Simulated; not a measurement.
# SnB2O6Cd, a composed functional: a self-consistent calculation at fixed positions

Program: an electronic-structure code (development build), plane waves with its own PAW datasets. The cell is a known structure type with other elements put in, at an estimated volume, with no exact symmetry. It was generated, and needn't be a real material.

## Input

Lengths are in Å, energies in eV and positions fractional. Keys for the starting density, mixing and convergence are left out.

```yaml
crystal:
  lattice:
    - [2.34657878, 4.07873389, -0.02567463]
    - [-2.30356723, 4.05390111, -0.02828084]
    - [-2.31514876, 1.31008342, 4.85727054]
  atoms:
    - { symbol: Sn, position: [0.499018, 0.997285, 0.498939] }
    - { symbol: B, position: [0.267499, 0.458267, 0.814279] }
    - { symbol: B, position: [0.727873, 0.540447, 0.190524] }
    - { symbol: O, position: [0.527001, 0.236105, 0.737614] }
    - { symbol: O, position: [0.230412, 0.781143, 0.736781] }
    - { symbol: O, position: [0.974853, 0.495982, 0.735079] }
    - { symbol: O, position: [0.478825, 0.76, 0.266123] }
    - { symbol: O, position: [0.759445, 0.212448, 0.264186] }
    - { symbol: O, position: [0.025258, 0.497144, 0.263732] }
    - { symbol: Cd, position: [0.00438, 0.00276, 0.002806] }
kpoints:
  mp_grid: { grid: [5, 5, 4], shift: [0.5, 0.5, 0.0] }
magnetization:
  spin_polarized: false
scf:
  occupations: { method: gaussian, width: 0.0103 }
  lower_state_search: "off"
hamiltonian:
  pseudopotentials: { kind: paw }
  xc: { exchange: { b88: 0.11, rpbe: 0.89 }, correlation: lyp }
basis:
  ecutwfc: 420
```

## Result

- Free energy: -18022.7450 eV per cell, -1802.2745 eV per atom (its zero depends on the PAW datasets)
- Energy extrapolated to zero smearing: -18022.7450 eV per cell
- Valence electrons: 76
- k-points at the start of the run: 51
- Spin: not polarised

Electrons near each atom are the smooth valence density's integral over a sphere (radii in Å: Sn 1.40, B 1.15, O 0.95, Cd 1.40). The spheres may overlap, only waves up to 11 Å⁻¹ are summed, and the values aren't ionic charges.

| Atom | Electrons |
|---|---|
| Sn 1 | 12.53 |
| B 2 | 5.98 |
| B 3 | 5.95 |
| O 4 | 5.98 |
| O 5 | 6.02 |
| O 6 | 6.00 |
| O 7 | 6.03 |
| O 8 | 6.00 |
| O 9 | 5.99 |
| Cd 10 | 19.29 |

Long-wave Fourier components of the smooth valence density, as its integral over the cell times exp(-iG·r), in electrons:

| h k l | d, Å | Re | Im |
|---|---|---|---|
| 0 0 1 | 4.867 | 4.61 | -0.36 |
| 1 1 0 | 3.930 | 6.37 | -0.60 |
| 1 0 0 | 3.902 | 6.50 | -0.28 |
| 0 1 1 | 3.867 | 6.44 | -0.90 |
| 1 0 -1 | 3.554 | 14.2 | -0.60 |
| 1 1 1 | 3.532 | 13.9 | -0.41 |
| 0 1 0 | 3.532 | 14.0 | -0.28 |
| 1 1 -1 | 2.735 | 27.9 | -0.22 |
| 1 0 1 | 2.706 | 27.4 | -0.22 |
| 0 1 2 | 2.692 | 27.4 | -0.24 |
| 0 0 2 | 2.434 | -6.07 | -0.11 |
| 1 0 -2 | 2.376 | 4.12 | 0.22 |
| 0 1 -1 | 2.371 | 4.24 | -0.08 |
| 1 1 2 | 2.357 | 4.23 | -1.28 |

This state isn't known to be the ground state.
